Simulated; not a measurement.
# Cs8F6Hg, r2SCAN: a self-consistent calculation at fixed positions

Program: an electronic-structure code (development build), plane waves with its own PAW datasets. The system is an isolated atom, molecule or cluster in a periodic box.

## Input

Lengths are in Å, energies in eV and positions fractional. Keys for the starting density, mixing and convergence are left out.

```yaml
crystal:
  lattice:
    - [14.356203, 0.0, 0.0]
    - [0.0, 13.769143, 0.0]
    - [0.0, 0.0, 12.969922]
  atoms:
    - { symbol: Cs, position: [0.265588651, 0.54796761, 0.633735208] }
    - { symbol: F, position: [0.474851661, 0.485744567, 0.665074415] }
    - { symbol: F, position: [0.647886007, 0.578984512, 0.540290815] }
    - { symbol: Cs, position: [0.541713138, 0.692565429, 0.706024093] }
    - { symbol: Cs, position: [0.675467911, 0.420918696, 0.705426499] }
    - { symbol: F, position: [0.433018646, 0.632679932, 0.50240064] }
    - { symbol: Cs, position: [0.595604902, 0.723087725, 0.368179179] }
    - { symbol: F, position: [0.521094354, 0.506789566, 0.341740984] }
    - { symbol: F, position: [0.341021519, 0.419128656, 0.465107348] }
    - { symbol: Hg, position: [0.500637563, 0.499572985, 0.499676374] }
    - { symbol: Cs, position: [0.405385134, 0.276912275, 0.63313498] }
    - { symbol: F, position: [0.564118121, 0.368987057, 0.504355469] }
    - { symbol: Cs, position: [0.316590952, 0.571311382, 0.293975907] }
    - { symbol: Cs, position: [0.462043968, 0.302787256, 0.295059108] }
    - { symbol: Cs, position: [0.734411349, 0.452319939, 0.368827375] }
kpoints:
  mp_grid: { grid: [1, 1, 1], shift: [0.0, 0.0, 0.0] }
magnetization:
  spin_polarized: false
scf:
  occupations: { method: fermi_dirac }
  lower_state_search: "off"
hamiltonian:
  pseudopotentials: { kind: paw }
  xc: r2scan
basis:
  ecutwfc: 500
```

## Result

- Free energy: -64180.8610 eV per cell, -4278.7241 eV per atom (its zero depends on the PAW datasets)
- Energy extrapolated to zero smearing: -64180.6271 eV per cell
- Valence electrons: 134
- k-points at the start of the run: 1
- Spin: not polarised

Electrons near each atom are the smooth valence density's integral over a sphere (radii in Å: Cs 1.40, F 0.96, Hg 1.40). The spheres may overlap, only waves up to 11 Å⁻¹ are summed, and the values aren't ionic charges.

| Atom | Electrons |
|---|---|
| Cs 1 | 6.66 |
| F 2 | 6.71 |
| F 3 | 6.68 |
| Cs 4 | 6.67 |
| Cs 5 | 6.67 |
| F 6 | 6.72 |
| Cs 7 | 6.66 |
| F 8 | 6.73 |
| F 9 | 6.67 |
| Hg 10 | 18.81 |
| Cs 11 | 6.67 |
| F 12 | 6.74 |
| Cs 13 | 6.66 |
| Cs 14 | 6.66 |
| Cs 15 | 6.66 |

Long-wave Fourier components of the smooth valence density, as its integral over the cell times exp(-iG·r), in electrons:

| h k l | d, Å | Re | Im |
|---|---|---|---|
| 1 0 0 | 14.356 | -93.2 | -0.43 |
| 0 1 0 | 13.769 | -94.5 | -0.84 |
| 0 0 1 | 12.970 | -85.8 | 0.77 |
| 1 1 0 | 9.937 | 60.4 | 1.23 |
| 1 -1 0 | 9.937 | 66.0 | -0.12 |
| 1 0 1 | 9.624 | 62.1 | -0.75 |
| 1 0 -1 | 9.624 | 62.6 | 1.22 |
| 0 1 1 | 9.441 | 64.4 | -0.23 |
| 0 1 -1 | 9.441 | 64.4 | 1.04 |
| 1 1 1 | 7.888 | -39.5 | 0.55 |
| 1 1 -1 | 7.888 | -46.2 | -1.41 |
| 1 -1 1 | 7.888 | -49.0 | 0.75 |
| 1 -1 -1 | 7.888 | -49.4 | -0.81 |
| 2 0 0 | 7.178 | 30.9 | -0.65 |

This state isn't known to be the ground state.
